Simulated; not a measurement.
# SnPd2Sc, PBEsol: a self-consistent calculation at fixed positions

Program: an electronic-structure code (development build), plane waves with its own PAW datasets. The cell is strained, with displaced atoms. It was generated, and needn't be a real material.

## Input

Lengths are in Å, energies in eV and positions fractional. Keys for the starting density, mixing and convergence are left out.

```yaml
crystal:
  lattice:
    - [-0.090898, 3.149338, 3.281816]
    - [3.172651, -0.022488, 3.213405]
    - [3.13107, 3.039346, 0.019093]
  atoms:
    - { symbol: Sn, position: [0.507558, 0.483998, 0.507786] }
    - { symbol: Pd, position: [0.246061, 0.27085, 0.240866] }
    - { symbol: Pd, position: [0.742446, 0.752395, 0.746022] }
    - { symbol: Sc, position: [0.023091, 0.994513, 0.98971] }
kpoints:
  mp_grid: { grid: [5, 5, 5], shift: [0.0, 0.5, 0.5] }
magnetization:
  spin_polarized: false
scf:
  occupations: { method: fermi_dirac, width: 0.025 }
  lower_state_search: "off"
hamiltonian:
  pseudopotentials: { kind: paw }
  xc: pbesol
basis:
  ecutwfc: 420
```

## Result

- Free energy: -21877.8308 eV per cell, -5469.4577 eV per atom (its zero depends on the PAW datasets)
- Energy extrapolated to zero smearing: -21877.8291 eV per cell
- Valence electrons: 61
- k-points at the start of the run: 63
- Spin: not polarised

Electrons near each atom are the smooth valence density's integral over a sphere (radii in Å: Sn 1.40, Pd 1.40, Sc 1.40). The spheres may overlap, only waves up to 11 Å⁻¹ are summed, and the values aren't ionic charges.

| Atom | Electrons |
|---|---|
| Sn 1 | 12.54 |
| Pd 2 | 17.54 |
| Pd 3 | 17.53 |
| Sc 4 | 9.81 |

Long-wave Fourier components of the smooth valence density, as the integral over the cell of the density times exp(-iG·r), in electrons:

| h k l | d, Å | Re | Im |
|---|---|---|---|
| 1 0 0 | 3.775 | -2.55 | -0.65 |
| 0 1 0 | 3.670 | -3.64 | -0.58 |
| 1 1 1 | 3.633 | -0.71 | -0.37 |
| 0 0 1 | 3.602 | -1.68 | 0.95 |
| 1 1 0 | 3.237 | -9.24 | 0.63 |
| 0 1 1 | 3.195 | -9.21 | 1.90 |
| 1 0 1 | 3.103 | -9.05 | -3.21 |
| 1 0 -1 | 2.290 | 28.6 | -1.08 |
| 1 -1 0 | 2.274 | 28.2 | 0.17 |
| 2 1 1 | 2.271 | 28.3 | -0.46 |
| 1 2 1 | 2.258 | 28.0 | -0.62 |
| 0 1 -1 | 2.210 | 27.2 | -1.19 |
| 1 1 2 | 2.181 | 27.0 | 0.58 |
| 2 1 0 | 1.973 | -0.07 | -1.03 |

This state isn't known to be the ground state.
